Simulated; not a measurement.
# ScGaNi2, ωPBEh: a self-consistent calculation at fixed positions

Program: an electronic-structure code (development build), plane waves with its own PAW datasets. The cell matches entry 1523490 of the Crystallography Open Database, at 1.007 times its volume per atom.

## Input

Lengths are in Å, energies in eV and positions fractional. Keys for the starting density, mixing and convergence are left out.

```yaml
crystal:
  lattice:
    - [0.0, 3.019678, 3.019678]
    - [3.019678, 0.0, 3.019678]
    - [3.019678, 3.019678, 0.0]
  atoms:
    - { symbol: Sc, position: [0.5, 0.5, 0.5] }
    - { symbol: Ga, position: [0.0, 0.0, 0.0] }
    - { symbol: Ni, position: [0.25, 0.25, 0.25], spin: 2.0 }
    - { symbol: Ni, position: [0.75, 0.75, 0.75], spin: 2.0 }
kpoints:
  mp_grid: { grid: [5, 5, 5], shift: [0, 0, 0] }
magnetization:
  spin_polarized: true
scf:
  occupations: { method: gaussian, width: 0.061 }
hamiltonian:
  pseudopotentials: { kind: paw }
  xc: wpbeh
basis:
  ecutwfc: 420
```

## Result

- Free energy: -17599.1582 eV per cell, -4399.7896 eV per atom (its zero depends on the PAW datasets)
- Energy extrapolated to zero smearing: -17599.1580 eV per cell
- Valence electrons: 60
- k-points at the start of the run: 10
- Spin: collinear
- Total spin moment of the cell: about 1.6 μB

Electrons near each atom are the smooth valence density's integral over a sphere (radii in Å: Sc 1.40, Ga 1.40, Ni 1.38). The spheres may overlap, only waves up to 11 Å⁻¹ are summed, and the values aren't ionic charges. The spin moments are the program's own, from other spheres that don't overlap.

| Atom | Electrons | Spin moment, μB |
|---|---|---|
| Sc 1 | 9.85 | -0.02 |
| Ga 2 | 12.35 | 0.06 |
| Ni 3 | 17.77 | 0.83 |
| Ni 4 | 17.77 | 0.83 |

Long-wave Fourier components of the smooth valence density, as its integral over the cell times exp(-iG·r), in electrons:

| h k l | d, Å | Re | Im |
|---|---|---|---|
| 0 0 1 | 3.487 | 2.73 | 0.00 |
| 0 1 0 | 3.487 | 2.73 | 0.00 |
| 1 0 0 | 3.487 | 2.73 | 0.00 |
| 1 1 1 | 3.487 | 2.73 | 0.00 |
| 0 1 1 | 3.020 | -11.9 | 0.00 |
| 1 0 1 | 3.020 | -11.9 | 0.00 |
| 1 1 0 | 3.020 | -11.9 | 0.00 |
| 0 1 -1 | 2.135 | 33.7 | 0.00 |
| 1 0 -1 | 2.135 | 33.7 | 0.00 |
| 1 1 2 | 2.135 | 33.7 | 0.00 |
| 1 2 1 | 2.135 | 33.7 | 0.00 |
| 1 -1 0 | 2.135 | 33.7 | 0.00 |
| 2 1 1 | 2.135 | 33.7 | 0.00 |
| 0 1 2 | 1.821 | 2.91 | 0.00 |

This state isn't known to be the ground state.
